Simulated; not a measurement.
# Pt5PMn, PBE: a self-consistent calculation at fixed positions

Program: an electronic-structure code (development build), plane waves with its own PAW datasets. The cell is a known structure type with other elements put in, then strained and with its atoms displaced. It was generated, and needn't be a real material.

## Input

Lengths are in Å, energies in eV and positions fractional. Keys for the starting density, mixing and convergence are left out.

```yaml
crystal:
  lattice:
    - [3.843534, -0.008206, 0.000831]
    - [-0.008206, 3.818015, -0.004686]
    - [0.001499, -0.008455, 6.955664]
  atoms:
    - { symbol: Pt, position: [0.908345, 0.4837, 0.283717] }
    - { symbol: Pt, position: [0.537093, 0.987714, 0.268552] }
    - { symbol: Pt, position: [0.966303, 0.569189, 0.700055] }
    - { symbol: Pt, position: [0.533803, 0.974025, 0.723212] }
    - { symbol: Pt, position: [0.006703, 0.910045, 0.997158] }
    - { symbol: P, position: [0.983302, 0.982257, 0.491347] }
    - { symbol: Mn, position: [0.486239, 0.553272, 0.994273] }
kpoints:
  mp_grid: { grid: [5, 5, 3], shift: [0.0, 0.0, 0.5] }
magnetization:
  spin_polarized: false
scf:
  occupations: { method: fermi_dirac }
  lower_state_search: "off"
hamiltonian:
  pseudopotentials: { kind: paw }
  xc: pbe
basis:
  ecutwfc: 420
```

## Result

- Free energy: -67265.9816 eV per cell, -9609.4259 eV per atom (its zero depends on the PAW datasets)
- Energy extrapolated to zero smearing: -67265.8252 eV per cell
- Valence electrons: 110
- k-points at the start of the run: 38
- Spin: not polarised

Electrons near each atom are the smooth valence density's integral over a sphere (radii in Å: Pt 1.40, P 1.39, Mn 1.40). The spheres may overlap, only waves up to 11 Å⁻¹ are summed, and the values aren't ionic charges.

| Atom | Electrons |
|---|---|
| Pt 1 | 17.51 |
| Pt 2 | 17.51 |
| Pt 3 | 17.62 |
| Pt 4 | 17.46 |
| Pt 5 | 17.42 |
| P 6 | 5.67 |
| Mn 7 | 15.00 |

Long-wave Fourier components of the smooth valence density, as its integral over the cell times exp(-iG·r), in electrons:

| h k l | d, Å | Re | Im |
|---|---|---|---|
| 0 0 1 | 6.956 | 13.0 | 0.01 |
| 1 0 0 | 3.844 | 2.00 | 14.3 |
| 0 1 0 | 3.818 | 3.42 | 18.5 |
| 0 0 2 | 3.478 | -18.7 | -1.87 |
| 1 0 1 | 3.365 | 0.64 | -3.54 |
| 1 0 -1 | 3.364 | -7.91 | -5.61 |
| 0 1 -1 | 3.350 | 7.19 | 7.24 |
| 0 1 1 | 3.344 | -7.23 | 8.88 |
| 1 -1 0 | 2.715 | -16.7 | -5.36 |
| 1 1 0 | 2.703 | -17.3 | 0.86 |
| 1 0 2 | 2.579 | 3.24 | -12.6 |
| 1 0 -2 | 2.578 | 4.67 | -9.74 |
| 0 1 -2 | 2.574 | -4.94 | 3.73 |
| 0 1 2 | 2.568 | 0.30 | 3.81 |

This state isn't known to be the ground state.
